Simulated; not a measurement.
# Cd2Au2Se4Cs2, a composed functional: a self-consistent calculation at fixed positions

Program: an electronic-structure code (development build), plane waves with its own PAW datasets. The cell is disordered. It was generated, and needn't be a real material.

## Input

Lengths are in Å, energies in eV and positions fractional. Keys for the starting density, mixing and convergence are left out.

```yaml
crystal:
  lattice:
    - [7.301773, 0.68694, -1.483543]
    - [-0.521724, 6.467025, 0.793383]
    - [0.127032, 0.799231, 6.54978]
  atoms:
    - { symbol: Cd, position: [0.472914, 0.338024, 0.013359] }
    - { symbol: Cd, position: [0.574957, 0.896748, 0.796847] }
    - { symbol: Au, position: [0.102149, 0.381093, 0.117751] }
    - { symbol: Au, position: [0.806088, 0.478963, 0.309648] }
    - { symbol: Se, position: [0.881993, 0.085308, 0.974412] }
    - { symbol: Se, position: [0.470556, 0.265881, 0.480048] }
    - { symbol: Se, position: [0.758808, 0.457437, 0.721218] }
    - { symbol: Se, position: [0.12555, 0.431746, 0.693772] }
    - { symbol: Cs, position: [0.411753, 0.801322, 0.287764] }
    - { symbol: Cs, position: [0.952922, 0.946888, 0.5224] }
kpoints:
  mp_grid: { grid: [3, 3, 3], shift: [0.5, 0.5, 0.5] }
magnetization:
  spin_polarized: false
scf:
  occupations: { method: methfessel_paxton, width: 0.1141 }
  lower_state_search: "off"
hamiltonian:
  pseudopotentials: { kind: paw }
  xc: { exchange: rpbe, correlation: lda }
basis:
  ecutwfc: 420
```

## Result

- Free energy: -76689.6450 eV per cell, -7668.9645 eV per atom (its zero depends on the PAW datasets)
- Energy extrapolated to zero smearing: -76689.6462 eV per cell
- Valence electrons: 160
- k-points at the start of the run: 14
- Spin: not polarised

Electrons near each atom are the smooth valence density's integral over a sphere (radii in Å: Cd 1.40, Au 1.40, Se 1.40, Cs 1.40). The spheres may overlap, only waves up to 11 Å⁻¹ are summed, and the values aren't ionic charges.

| Atom | Electrons |
|---|---|
| Cd 1 | 18.59 |
| Cd 2 | 18.66 |
| Au 3 | 17.72 |
| Au 4 | 17.75 |
| Se 5 | 14.94 |
| Se 6 | 14.88 |
| Se 7 | 14.82 |
| Se 8 | 14.84 |
| Cs 9 | 6.73 |
| Cs 10 | 6.75 |

Long-wave Fourier components of the smooth valence density, as its integral over the cell times exp(-iG·r), in electrons:

| h k l | d, Å | Re | Im |
|---|---|---|---|
| 1 0 0 | 7.374 | -6.17 | 21.1 |
| 0 1 0 | 6.345 | -32.0 | -41.4 |
| 0 0 1 | 6.316 | 13.5 | 11.3 |
| 1 0 -1 | 5.256 | 11.4 | 6.67 |
| 0 1 1 | 5.136 | -0.86 | 0.08 |
| 1 1 0 | 4.882 | -21.2 | 1.62 |
| 1 -1 0 | 4.740 | -6.03 | 7.29 |
| 1 -1 -1 | 4.458 | 24.9 | 33.4 |
| 1 0 1 | 4.441 | -6.83 | -9.04 |
| 0 1 -1 | 4.019 | 13.2 | -22.4 |
| 1 1 1 | 4.007 | -0.86 | -2.92 |
| 1 1 -1 | 3.733 | 10.4 | 16.0 |
| 2 0 0 | 3.687 | 22.3 | 0.39 |
| 2 0 -1 | 3.448 | -11.6 | -2.60 |

This state isn't known to be the ground state.
